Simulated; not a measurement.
# SbY, r2SCAN: a self-consistent calculation at fixed positions

Program: an electronic-structure code (development build), plane waves with its own PAW datasets. The cell is strained, with displaced atoms. It was generated, and needn't be a real material.

## Input

Lengths are in Å, energies in eV and positions fractional. Keys for the starting density, mixing and convergence are left out.

```yaml
crystal:
  lattice:
    - [0.044878, 2.96084, 3.036674]
    - [3.150802, 0.036403, 3.045149]
    - [3.187278, 3.005791, -7.3e-05]
  atoms:
    - { symbol: Sb, position: [0.961948, 0.044538, 0.978429] }
    - { symbol: "Y", position: [0.573467, 0.520505, 0.433355] }
kpoints:
  mp_grid: { grid: [5, 5, 5], shift: [0.0, 0.0, 0.0] }
magnetization:
  spin_polarized: false
scf:
  occupations: { method: methfessel_paxton, width: 0.0112 }
  lower_state_search: "off"
hamiltonian:
  pseudopotentials: { kind: paw }
  xc: r2scan
basis:
  ecutwfc: 500
```

## Result

- Free energy: -10361.1424 eV per cell, -5180.5712 eV per atom (its zero depends on the PAW datasets)
- Energy extrapolated to zero smearing: -10361.1424 eV per cell
- Valence electrons: 26
- k-points at the start of the run: 63
- Spin: not polarised

Electrons near each atom are the smooth valence density's integral over a sphere (radii in Å: Sb 1.40, Y 1.40). The spheres may overlap, only waves up to 11 Å⁻¹ are summed, and the values aren't ionic charges.

| Atom | Electrons |
|---|---|
| Sb 1 | 13.44 |
| Y 2 | 8.89 |

Long-wave Fourier components of the smooth valence density, as its integral over the cell times exp(-iG·r), in electrons:

| h k l | d, Å | Re | Im |
|---|---|---|---|
| 0 0 1 | 3.551 | 4.46 | -1.15 |
| 1 1 1 | 3.550 | 4.06 | 2.04 |
| 0 1 0 | 3.495 | 3.64 | -2.01 |
| 1 0 0 | 3.482 | 4.34 | 5.14 |
| 0 1 1 | 3.146 | 14.5 | 0.22 |
| 1 1 0 | 3.041 | 13.4 | -3.28 |
| 1 0 1 | 2.964 | 13.3 | 3.03 |
| 1 2 1 | 2.189 | 9.56 | -2.17 |
| 1 1 2 | 2.187 | 9.51 | 2.30 |
| 1 0 -1 | 2.183 | 8.55 | -1.93 |
| 1 -1 0 | 2.129 | 8.47 | 2.05 |
| 0 1 -1 | 2.126 | 8.39 | -4.16 |
| 2 1 1 | 2.120 | 8.43 | 0.16 |
| 1 2 2 | 1.896 | 2.81 | -0.52 |

This state isn't known to be the ground state.
